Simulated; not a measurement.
# O6Tl6F2C2, PBE: a self-consistent calculation at fixed positions

Program: an electronic-structure code (development build), plane waves with its own PAW datasets. The cell is a crystal's, with a point defect. It was generated, and needn't be a real material.

## Input

Lengths are in Å, energies in eV and positions fractional. Keys for the starting density, mixing and convergence are left out.

```yaml
crystal:
  lattice:
    - [3.854896, 6.500616, -0.007611]
    - [-3.980517, 6.637058, 0.014285]
    - [-0.017695, 0.003299, 6.201313]
  atoms:
    - { symbol: O, position: [0.669069, 0.508622, 0.23216] }
    - { symbol: O, position: [0.287188, 0.506685, 0.742711] }
    - { symbol: O, position: [0.809317, 0.175324, 0.234167] }
    - { symbol: O, position: [0.217107, 0.806009, 0.775428] }
    - { symbol: O, position: [0.010582, 0.320287, 0.295433] }
    - { symbol: O, position: [0.981425, 0.713498, 0.763312] }
    - { symbol: Tl, position: [0.247555, 0.903286, 0.248218] }
    - { symbol: F, position: [0.718114, 0.105505, 0.762161] }
    - { symbol: Tl, position: [0.858652, 0.715293, 0.249266] }
    - { symbol: Tl, position: [0.189731, 0.246266, 0.750901] }
    - { symbol: F, position: [0.491614, 0.007868, 0.986239] }
    - { symbol: Tl, position: [0.500442, 0.999647, 0.514992] }
    - { symbol: C, position: [0.821416, 0.329337, 0.251128] }
    - { symbol: C, position: [0.171517, 0.663904, 0.717114] }
    - { symbol: Tl, position: [0.387236, 0.342448, 0.265251] }
    - { symbol: Tl, position: [0.600439, 0.635713, 0.740525] }
kpoints:
  mp_grid: { grid: [3, 3, 3], shift: [0.0, 0.5, 0.0] }
magnetization:
  spin_polarized: false
scf:
  occupations: { method: fermi_dirac }
  lower_state_search: "off"
hamiltonian:
  pseudopotentials: { kind: paw }
  xc: pbe
basis:
  ecutwfc: 420
```

## Result

- Free energy: -74180.7249 eV per cell, -4636.2953 eV per atom (its zero depends on the PAW datasets)
- Energy extrapolated to zero smearing: -74180.6876 eV per cell
- Valence electrons: 136
- k-points at the start of the run: 14
- Spin: not polarised

Electrons near each atom are the smooth valence density's integral over a sphere (radii in Å: O 0.95, Tl 1.40, F 0.96, C 1.06). The spheres may overlap, only waves up to 11 Å⁻¹ are summed, and the values aren't ionic charges.

| Atom | Electrons |
|---|---|
| O 1 | 5.85 |
| O 2 | 6.22 |
| O 3 | 5.93 |
| O 4 | 5.80 |
| O 5 | 5.72 |
| O 6 | 5.80 |
| Tl 7 | 11.13 |
| F 8 | 6.55 |
| Tl 9 | 11.13 |
| Tl 10 | 11.21 |
| F 11 | 6.61 |
| Tl 12 | 11.34 |
| C 13 | 5.58 |
| C 14 | 6.39 |
| Tl 15 | 11.14 |
| Tl 16 | 11.14 |

Long-wave Fourier components of the smooth valence density, as its integral over the cell times exp(-iG·r), in electrons:

| h k l | d, Å | Re | Im |
|---|---|---|---|
| 0 1 0 | 6.809 | 3.04 | 1.81 |
| 1 0 0 | 6.649 | -11.6 | -7.40 |
| 1 1 0 | 6.567 | -14.4 | -1.63 |
| 0 0 1 | 6.201 | -5.04 | -2.13 |
| 0 1 1 | 4.597 | -12.0 | 1.73 |
| 0 1 -1 | 4.573 | 10.6 | 1.12 |
| 1 0 -1 | 4.545 | -9.73 | 6.37 |
| 1 0 1 | 4.525 | 15.5 | -3.58 |
| 1 1 1 | 4.511 | -4.44 | -2.17 |
| 1 1 -1 | 4.507 | 14.9 | 3.21 |
| 1 -1 0 | 3.917 | -5.60 | -6.55 |
| 1 2 0 | 3.866 | -3.54 | 3.05 |
| 2 1 0 | 3.778 | 7.46 | 3.24 |
| 0 2 0 | 3.405 | -7.80 | -3.42 |

This state isn't known to be the ground state.
